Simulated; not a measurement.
# SiCr, a composed functional: a self-consistent calculation at fixed positions

Program: an electronic-structure code (development build), plane waves with its own PAW datasets. The system is an isolated atom, molecule or cluster in a periodic box.

## Input

Lengths are in Å, energies in eV and positions fractional. Keys for the starting density, mixing and convergence are left out.

```yaml
crystal:
  lattice:
    - [13.046365, 0.0, 0.0]
    - [0.0, 12.683337, 0.0]
    - [0.0, 0.0, 10.777354]
  atoms:
    - { symbol: Si, position: [0.904528, 0.14234, 0.399446] }
    - { symbol: Cr, position: [0.027285, 0.280561, 0.442197] }
kpoints:
  mp_grid: { grid: [1, 1, 1], shift: [0.0, 0.0, 0.0] }
magnetization:
  spin_polarized: false
scf:
  occupations: { method: fermi_dirac }
  lower_state_search: "off"
hamiltonian:
  pseudopotentials: { kind: paw }
  xc:
    exchange: { pbe: { weight: 1.0, kappa: 1.235, mu: 0.1452 } }
    correlation: { pbe: { weight: 1.0, beta: 0.0879 } }
basis:
  ecutwfc: 420
```

## Result

- Free energy: -3963.7762 eV per cell, -1981.8881 eV per atom (its zero depends on the PAW datasets)
- Energy extrapolated to zero smearing: -3963.5615 eV per cell
- Valence electrons: 18
- k-points at the start of the run: 1
- Spin: not polarised

Electrons near each atom are the smooth valence density's integral over a sphere (radii in Å: Si 1.40, Cr 1.40). The spheres may overlap, only waves up to 11 Å⁻¹ are summed, and the values aren't ionic charges.

| Atom | Electrons |
|---|---|
| Si 1 | 2.79 |
| Cr 2 | 12.80 |

Long-wave Fourier components of the smooth valence density, as its integral over the cell times exp(-iG·r), in electrons:

| h k l | d, Å | Re | Im |
|---|---|---|---|
| 1 0 0 | 13.046 | 16.5 | -0.06 |
| 0 1 0 | 12.683 | -0.09 | -16.2 |
| 0 0 1 | 10.777 | -15.4 | -6.95 |
| 1 1 0 | 9.094 | -1.11 | -13.4 |
| 1 -1 0 | 9.094 | 0.01 | 16.7 |
| 1 0 1 | 8.309 | -13.9 | -5.81 |
| 1 0 -1 | 8.309 | -14.7 | 6.70 |
| 0 1 1 | 8.213 | -5.62 | 13.7 |
| 0 1 -1 | 8.213 | 6.65 | 14.5 |
| 1 1 1 | 6.950 | -3.19 | 11.6 |
| 1 1 -1 | 6.950 | 6.42 | 12.1 |
| 1 -1 1 | 6.950 | 6.44 | -14.5 |
| 1 -1 -1 | 6.950 | -6.36 | -14.4 |
| 2 0 0 | 6.523 | 13.0 | -1.23 |

This state isn't known to be the ground state.
